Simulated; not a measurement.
# ZrTe4Ag2Rb2, r2SCAN: a self-consistent calculation at fixed positions

Program: an electronic-structure code (development build), plane waves with its own PAW datasets. The cell is a known structure type with other elements put in, then strained and with its atoms displaced. It was generated, and needn't be a real material.

## Input

Lengths are in Å, energies in eV and positions fractional. Keys for the starting density, mixing and convergence are left out.

```yaml
crystal:
  lattice:
    - [6.542841, -0.006579, -0.015594]
    - [3.279085, -7.596927, -0.010945]
    - [0.015618, -0.002706, -6.559844]
  atoms:
    - { symbol: Zr, position: [0.026136, 0.982176, 0.982547] }
    - { symbol: Te, position: [0.135078, 0.213507, 0.191368] }
    - { symbol: Te, position: [0.882284, 0.813812, 0.257734] }
    - { symbol: Te, position: [0.339463, 0.809289, 0.731073] }
    - { symbol: Te, position: [0.657049, 0.203536, 0.715537] }
    - { symbol: Ag, position: [0.98682, 0.011441, 0.516244] }
    - { symbol: Ag, position: [0.514135, 0.977721, 0.962312] }
    - { symbol: Rb, position: [0.52671, 0.465482, 0.234657] }
    - { symbol: Rb, position: [0.983891, 0.51892, 0.747179] }
kpoints:
  mp_grid: { grid: [3, 3, 3], shift: [0.0, 0.5, 0.0] }
magnetization:
  spin_polarized: false
scf:
  occupations: { method: fermi_dirac, width: 0.1151 }
  lower_state_search: "off"
hamiltonian:
  pseudopotentials: { kind: paw }
  xc: r2scan
basis:
  ecutwfc: 500
```

## Result

- Free energy: -53945.3069 eV per cell, -5993.9230 eV per atom (its zero depends on the PAW datasets)
- Energy extrapolated to zero smearing: -53945.3068 eV per cell
- Valence electrons: 132
- k-points at the start of the run: 14
- Spin: not polarised

Electrons near each atom are the smooth valence density's integral over a sphere (radii in Å: Zr 1.40, Te 1.40, Ag 1.40, Rb 1.40). The spheres may overlap, only waves up to 11 Å⁻¹ are summed, and the values aren't ionic charges.

| Atom | Electrons |
|---|---|
| Zr 1 | 10.13 |
| Te 2 | 14.22 |
| Te 3 | 14.26 |
| Te 4 | 14.34 |
| Te 5 | 14.24 |
| Ag 6 | 18.27 |
| Ag 7 | 18.07 |
| Rb 8 | 7.44 |
| Rb 9 | 7.44 |

Long-wave Fourier components of the smooth valence density, as its integral over the cell times exp(-iG·r), in electrons:

| h k l | d, Å | Re | Im |
|---|---|---|---|
| 0 1 0 | 7.594 | 49.0 | 0.40 |
| 0 0 1 | 6.560 | 9.85 | 7.47 |
| 1 1 0 | 6.013 | 14.1 | 0.57 |
| 1 0 0 | 6.005 | 14.0 | 2.00 |
| 0 1 1 | 4.966 | 4.82 | 7.03 |
| 0 1 -1 | 4.962 | 9.52 | -6.44 |
| 1 1 1 | 4.443 | -23.2 | 6.31 |
| 1 0 1 | 4.438 | -18.1 | -25.1 |
| 1 1 -1 | 4.422 | -29.7 | -19.1 |
| 1 0 -1 | 4.420 | -18.2 | 13.2 |
| 1 2 0 | 4.008 | 7.47 | -1.91 |
| 1 -1 0 | 4.000 | 5.48 | -0.24 |
| 0 2 0 | 3.797 | 9.86 | 9.08 |
| 1 2 1 | 3.425 | -21.2 | 47.8 |

This state isn't known to be the ground state.
